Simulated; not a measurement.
# B2Rb6As4, PBE with spin-orbit coupling: a self-consistent calculation at fixed positions

Program: an electronic-structure code (development build), plane waves with its own PAW datasets. The cell is a known structure type with other elements put in, at an estimated volume. It was generated, and needn't be a real material.

## Input

Lengths are in Å, energies in eV and positions fractional. Keys for the starting density, mixing and convergence are left out.

```yaml
crystal:
  lattice:
    - [4.791016, 4.638234, 0.0]
    - [4.791016, -4.638234, 0.0]
    - [3.319858, 0.0, -8.865214]
  atoms:
    - { symbol: B, position: [0.2147, 0.7853, 0.75] }
    - { symbol: B, position: [0.7853, 0.2147, 0.25] }
    - { symbol: Rb, position: [0.15627, 0.84373, 0.25] }
    - { symbol: Rb, position: [0.84373, 0.15627, 0.75] }
    - { symbol: As, position: [0.09941, 0.65795, 0.64484] }
    - { symbol: As, position: [0.34205, 0.90059, 0.85516] }
    - { symbol: As, position: [0.90059, 0.34205, 0.35516] }
    - { symbol: As, position: [0.65795, 0.09941, 0.14484] }
    - { symbol: Rb, position: [0.34199, 0.24225, 0.4823] }
    - { symbol: Rb, position: [0.75775, 0.65801, 0.0177] }
    - { symbol: Rb, position: [0.65801, 0.75775, 0.5177] }
    - { symbol: Rb, position: [0.24225, 0.34199, 0.9823] }
kpoints:
  mp_grid: { grid: [3, 3, 2], shift: [0.5, 0.5, 0.5] }
magnetization:
  noncollinear: true
  spin_orbit: true
scf:
  occupations: { method: fermi_dirac }
hamiltonian:
  pseudopotentials: { kind: paw_fr }
  xc: pbe
basis:
  ecutwfc: 420
```

## Result

- Free energy: -39347.4903 eV per cell, -3278.9575 eV per atom (its zero depends on the PAW datasets)
- Energy extrapolated to zero smearing: -39347.4902 eV per cell
- Valence electrons: 120
- k-points at the start of the run: 6
- Spin: spinor wavefunctions, with every site's spin moment under 0.01 μB

Electrons near each atom are the smooth valence density's integral over a sphere (radii in Å: B 1.15, Rb 1.40, As 1.40). The spheres may overlap, only waves up to 11 Å⁻¹ are summed, and the values aren't ionic charges.

| Atom | Electrons |
|---|---|
| B 1 | 3.28 |
| B 2 | 3.28 |
| Rb 3 | 7.46 |
| Rb 4 | 7.46 |
| As 5 | 14.39 |
| As 6 | 14.39 |
| As 7 | 14.39 |
| As 8 | 14.39 |
| Rb 9 | 7.47 |
| Rb 10 | 7.47 |
| Rb 11 | 7.47 |
| Rb 12 | 7.47 |

Long-wave Fourier components of the smooth valence density, as its integral over the cell times exp(-iG·r), in electrons:

| h k l | d, Å | Re | Im |
|---|---|---|---|
| 0 1 0 | 6.450 | 9.36 | 0.00 |
| 1 0 0 | 6.450 | 9.36 | 0.00 |
| 0 1 1 | 5.982 | -9.65 | 0.00 |
| 1 0 1 | 5.982 | 9.65 | 0.00 |
| 0 1 -1 | 4.684 | 36.5 | 0.00 |
| 1 0 -1 | 4.684 | -36.5 | 0.00 |
| 1 -1 0 | 4.638 | -35.8 | 0.00 |
| 1 1 0 | 4.487 | -2.41 | 0.00 |
| 0 0 2 | 4.433 | -4.96 | 0.00 |
| 1 0 2 | 4.178 | -3.85 | 0.00 |
| 0 1 2 | 4.178 | -3.85 | 0.00 |
| 1 -1 1 | 4.110 | 3.28 | 0.00 |
| 1 -1 -1 | 4.110 | -3.28 | 0.00 |
| 1 1 2 | 3.913 | 9.80 | 0.00 |

This state isn't known to be the ground state.
